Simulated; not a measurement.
# LaNi5, a composed functional: a self-consistent calculation at fixed positions

Program: an electronic-structure code (development build), plane waves with its own PAW datasets. The cell is a known structure type with other elements put in, at an estimated volume. It was generated, and needn't be a real material.

## Input

Lengths are in Å, energies in eV and positions fractional. Keys for the starting density, mixing and convergence are left out.

```yaml
crystal:
  lattice:
    - [5.099065, 0.0, 0.0]
    - [-2.549533, 4.415923, 0.0]
    - [0.0, 0.0, 3.989296]
  atoms:
    - { symbol: La, position: [0.0, 0.0, 0.0] }
    - { symbol: Ni, position: [0.5, 0.0, 0.5] }
    - { symbol: Ni, position: [0.5, 0.5, 0.5] }
    - { symbol: Ni, position: [0.0, 0.5, 0.5] }
    - { symbol: Ni, position: [0.3333, 0.6667, 0.0] }
    - { symbol: Ni, position: [0.6666, 0.3333, 0.0] }
kpoints:
  mp_grid: { grid: [4, 4, 5], shift: [0.0, 0.0, 0.0] }
magnetization:
  spin_polarized: false
scf:
  occupations: { method: fermi_dirac }
  lower_state_search: "off"
hamiltonian:
  pseudopotentials: { kind: paw }
  xc: { exchange: { rpw86: 0.83, slater: 0.17 }, correlation: pbesol }
basis:
  ecutwfc: 420
```

## Result

- Free energy: -35524.4630 eV per cell, -5920.7438 eV per atom (its zero depends on the PAW datasets)
- Energy extrapolated to zero smearing: -35524.3359 eV per cell
- Valence electrons: 101
- k-points at the start of the run: 21
- Spin: not polarised

Electrons near each atom are the smooth valence density's integral over a sphere (radii in Å: La 1.40, Ni 1.38). The spheres may overlap, only waves up to 11 Å⁻¹ are summed, and the values aren't ionic charges.

| Atom | Electrons |
|---|---|
| La 1 | 8.31 |
| Ni 2 | 17.77 |
| Ni 3 | 17.78 |
| Ni 4 | 17.78 |
| Ni 5 | 17.78 |
| Ni 6 | 17.78 |

Long-wave Fourier components of the smooth valence density, as its integral over the cell times exp(-iG·r), in electrons:

| h k l | d, Å | Re | Im |
|---|---|---|---|
| 0 1 0 | 4.416 | -24.8 | 0.00 |
| 1 0 0 | 4.416 | -24.8 | 0.00 |
| 1 -1 0 | 4.416 | -24.8 | 0.00 |
| 0 0 1 | 3.989 | -9.19 | 0.00 |
| 0 1 1 | 2.960 | 3.93 | 0.00 |
| 0 1 -1 | 2.960 | 3.93 | 0.00 |
| 1 0 1 | 2.960 | 3.92 | 0.00 |
| 1 0 -1 | 2.960 | 3.92 | 0.00 |
| 1 -1 1 | 2.960 | 3.92 | 0.00 |
| 1 -1 -1 | 2.960 | 3.92 | 0.00 |
| 1 1 0 | 2.550 | 15.3 | 0.01 |
| 1 -2 0 | 2.550 | 15.3 | 0.01 |
| 2 -1 0 | 2.550 | 15.3 | 0.02 |
| 0 2 0 | 2.208 | 24.5 | 0.00 |

This state isn't known to be the ground state.
